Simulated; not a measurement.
# B2Lu, PBE0 with spin-orbit coupling: a self-consistent calculation at fixed positions

Program: an electronic-structure code (development build), plane waves with its own PAW datasets. The cell is strained, with displaced atoms. It was generated, and needn't be a real material.

## Input

Lengths are in Å, energies in eV and positions fractional. Keys for the starting density, mixing and convergence are left out.

```yaml
crystal:
  lattice:
    - [3.342395, 0.017013, 0.011346]
    - [-1.656464, 2.808908, -0.066392]
    - [0.012961, -0.080095, 3.647606]
  atoms:
    - { symbol: B, position: [0.312107, 0.661153, 0.524383] }
    - { symbol: B, position: [0.688353, 0.29018, 0.464634] }
    - { symbol: Lu, position: [0.954541, 0.962092, 0.005602] }
kpoints:
  mp_grid: { grid: [4, 4, 3], shift: [0, 0, 0] }
magnetization:
  noncollinear: true
  spin_orbit: true
scf:
  occupations: { method: fermi_dirac }
hamiltonian:
  pseudopotentials: { kind: paw_fr }
  xc: pbe0
basis:
  ecutwfc: 420
```

## Result

The hybrid ran on the mesh above. Its free energy and density were then corrected to a 6×6×5 mesh, by adding the change that a PBE run showed between the two meshes.

- Free energy: -15044.9574 eV per cell, -5014.9858 eV per atom (its zero depends on the PAW datasets)
- Valence electrons: 31
- k-points at the start of the run: 26
- Spin: spinor wavefunctions, with every site's spin moment under 0.01 μB

Electrons near each atom are the smooth valence density's integral over a sphere (radii in Å: B 1.15, Lu 1.40). The spheres may overlap, only waves up to 11 Å⁻¹ are summed, and the values aren't ionic charges.

| Atom | Electrons |
|---|---|
| B 1 | 3.00 |
| B 2 | 3.03 |
| Lu 3 | 23.21 |

Long-wave Fourier components of the smooth valence density, as the integral over the cell of the density times exp(-iG·r), in electrons:

| h k l | d, Å | Re | Im |
|---|---|---|---|
| 0 0 1 | 3.645 | 15.5 | -0.81 |
| 1 0 0 | 2.887 | 15.1 | 4.76 |
| 1 -1 0 | 2.861 | 14.9 | 1.09 |
| 0 1 0 | 2.815 | 15.1 | 3.75 |
| 1 -1 1 | 2.282 | 15.1 | 0.07 |
| 1 0 -1 | 2.281 | 13.7 | 4.45 |
| 0 1 -1 | 2.276 | 14.5 | 3.92 |
| 1 0 1 | 2.246 | 14.4 | 3.48 |
| 1 -1 -1 | 2.220 | 15.0 | 0.89 |
| 0 1 1 | 2.183 | 13.6 | 2.80 |
| 0 0 2 | 1.823 | 11.7 | -0.74 |
| 2 -1 0 | 1.671 | 9.80 | 3.25 |
| 1 1 0 | 1.644 | 8.70 | 4.96 |
| 1 -2 0 | 1.629 | 9.75 | -1.91 |

This state isn't known to be the ground state.
